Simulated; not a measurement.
# Se4Mo4As4, r2SCAN: a self-consistent calculation at fixed positions

Program: an electronic-structure code (development build), plane waves with its own PAW datasets. The cell is a known structure type with other elements put in, then strained and with its atoms displaced. It was generated, and needn't be a real material.

## Input

Lengths are in Å, energies in eV and positions fractional. Keys for the starting density, mixing and convergence are left out.

```yaml
crystal:
  lattice:
    - [8.150685, -0.476237, 0.369796]
    - [-0.225699, 3.696434, -0.14586]
    - [-0.200342, -0.304041, 8.613951]
  atoms:
    - { symbol: Se, position: [0.095751, 0.072488, 0.183236] }
    - { symbol: Se, position: [0.389829, 0.514564, 0.310551] }
    - { symbol: Se, position: [0.911788, 0.012774, 0.801269] }
    - { symbol: Se, position: [0.584806, 0.437185, 0.681686] }
    - { symbol: Mo, position: [0.28649, 0.49619, 0.905658] }
    - { symbol: Mo, position: [0.215744, 0.999777, 0.603556] }
    - { symbol: Mo, position: [0.707144, 0.525965, 0.079636] }
    - { symbol: Mo, position: [0.785384, 0.017138, 0.404393] }
    - { symbol: As, position: [0.358984, 0.150319, 0.140364] }
    - { symbol: As, position: [0.149132, 0.602324, 0.369211] }
    - { symbol: As, position: [0.631353, 0.891495, 0.867926] }
    - { symbol: As, position: [0.854218, 0.377908, 0.637593] }
kpoints:
  mp_grid: { grid: [3, 5, 2], shift: [0.5, 0.5, 0.0] }
magnetization:
  spin_polarized: false
scf:
  occupations: { method: fermi_dirac, width: 0.0112 }
  lower_state_search: "off"
hamiltonian:
  pseudopotentials: { kind: paw }
  xc: r2scan
basis:
  ecutwfc: 500
```

## Result

- Free energy: -61218.0048 eV per cell, -5101.5004 eV per atom (its zero depends on the PAW datasets)
- Energy extrapolated to zero smearing: -61218.0014 eV per cell
- Valence electrons: 180
- k-points at the start of the run: 16
- Spin: not polarised

Electrons near each atom are the smooth valence density's integral over a sphere (radii in Å: Se 1.40, Mo 1.40, As 1.40). The spheres may overlap, only waves up to 11 Å⁻¹ are summed, and the values aren't ionic charges.

| Atom | Electrons |
|---|---|
| Se 1 | 15.34 |
| Se 2 | 16.04 |
| Se 3 | 15.40 |
| Se 4 | 15.30 |
| Mo 5 | 12.20 |
| Mo 6 | 12.24 |
| Mo 7 | 12.24 |
| Mo 8 | 12.27 |
| As 9 | 15.17 |
| As 10 | 14.67 |
| As 11 | 14.47 |
| As 12 | 14.75 |

Long-wave Fourier components of the smooth valence density, as its integral over the cell times exp(-iG·r), in electrons:

| h k l | d, Å | Re | Im |
|---|---|---|---|
| 0 0 1 | 8.598 | -0.11 | 1.72 |
| 1 0 0 | 8.112 | -1.65 | -3.42 |
| 1 0 1 | 5.946 | -48.6 | 0.15 |
| 1 0 -1 | 5.856 | 21.7 | 0.00 |
| 0 0 2 | 4.299 | -27.2 | -1.92 |
| 2 0 0 | 4.056 | -26.3 | 0.25 |
| 1 0 2 | 3.823 | -0.87 | 3.25 |
| 1 0 -2 | 3.774 | -2.58 | 4.05 |
| 2 0 1 | 3.690 | 2.96 | 2.03 |
| 0 1 0 | 3.670 | -1.99 | -12.7 |
| 2 0 -1 | 3.647 | 1.31 | -6.98 |
| 1 -1 0 | 3.504 | 26.4 | 6.77 |
| 0 1 -1 | 3.465 | 8.89 | -3.48 |
| 1 -1 1 | 3.333 | 16.6 | -4.53 |

This state isn't known to be the ground state.
